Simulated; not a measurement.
# Cu4La4Se4O4, PBE: a self-consistent calculation at fixed positions

Program: an electronic-structure code (development build), plane waves with its own PAW datasets. The cell is a slab in vacuum. It was generated, and needn't be a real material.

## Input

Lengths are in Å, energies in eV and positions fractional. Keys for the starting density, mixing and convergence are left out.

```yaml
crystal:
  lattice:
    - [4.165471, 0.0, 0.0]
    - [0.265475, 8.549143, 0.0]
    - [0.0, 0.0, 16.321289]
  atoms:
    - { symbol: Cu, position: [0.768699, 0.517152, 0.193594] }
    - { symbol: Cu, position: [0.730461, 0.495436, 0.454542] }
    - { symbol: Cu, position: [0.247595, 0.513212, 0.063648] }
    - { symbol: Cu, position: [0.230471, 0.523731, 0.316916] }
    - { symbol: La, position: [0.221836, 0.170949, 0.195255] }
    - { symbol: La, position: [0.206321, 0.146545, 0.43958] }
    - { symbol: La, position: [0.749528, 0.871641, 0.059065] }
    - { symbol: La, position: [0.670475, 0.871068, 0.314378] }
    - { symbol: Se, position: [0.26663, 0.662815, 0.186653] }
    - { symbol: Se, position: [0.196221, 0.671574, 0.454195] }
    - { symbol: Se, position: [0.695094, 0.318199, 0.069983] }
    - { symbol: Se, position: [0.717117, 0.336227, 0.307546] }
    - { symbol: O, position: [0.695544, 0.003999, 0.184623] }
    - { symbol: O, position: [0.707494, 0.999261, 0.437154] }
    - { symbol: O, position: [0.241665, 0.012597, 0.05773] }
    - { symbol: O, position: [0.220994, 0.026395, 0.310313] }
kpoints:
  mp_grid: { grid: [4, 2, 1], shift: [0.5, 0.5, 0.0] }
magnetization:
  spin_polarized: false
scf:
  occupations: { method: fermi_dirac }
  lower_state_search: "off"
hamiltonian:
  pseudopotentials: { kind: paw }
  xc: pbe
basis:
  ecutwfc: 420
```

## Result

- Free energy: -75663.0751 eV per cell, -4728.9422 eV per atom (its zero depends on the PAW datasets)
- Energy extrapolated to zero smearing: -75663.0536 eV per cell
- Valence electrons: 208
- k-points at the start of the run: 4
- Spin: not polarised

Electrons near each atom are the smooth valence density's integral over a sphere (radii in Å: Cu 1.40, La 1.40, Se 1.40, O 0.95). The spheres may overlap, only waves up to 11 Å⁻¹ are summed, and the values aren't ionic charges.

| Atom | Electrons |
|---|---|
| Cu 1 | 18.61 |
| Cu 2 | 18.24 |
| Cu 3 | 18.34 |
| Cu 4 | 18.47 |
| La 5 | 8.28 |
| La 6 | 8.18 |
| La 7 | 8.20 |
| La 8 | 8.28 |
| Se 9 | 15.21 |
| Se 10 | 14.95 |
| Se 11 | 14.96 |
| Se 12 | 15.13 |
| O 13 | 5.65 |
| O 14 | 5.62 |
| O 15 | 5.56 |
| O 16 | 5.72 |

Long-wave Fourier components of the smooth valence density, as the integral over the cell of the density times exp(-iG·r), in electrons:

| h k l | d, Å | Re | Im |
|---|---|---|---|
| 0 0 1 | 16.321 | -2.46 | -131 |
| 0 1 0 | 8.549 | -55.5 | 1.43 |
| 0 0 2 | 8.161 | 2.74 | -4.83 |
| 0 1 1 | 7.573 | 2.22 | 28.0 |
| 0 1 -1 | 7.573 | 3.30 | -42.3 |
| 0 1 2 | 5.903 | 0.80 | 5.83 |
| 0 1 -2 | 5.903 | -0.43 | -2.04 |
| 0 0 3 | 5.440 | -8.92 | -41.6 |
| 0 1 3 | 4.590 | 7.47 | -7.96 |
| 0 1 -3 | 4.590 | 10.5 | -25.9 |
| 0 2 0 | 4.275 | 52.1 | -12.7 |
| 1 0 0 | 4.163 | -4.14 | -1.11 |
| 0 2 1 | 4.135 | -10.6 | -17.9 |
| 0 2 -1 | 4.135 | 6.45 | 47.3 |

This state isn't known to be the ground state.
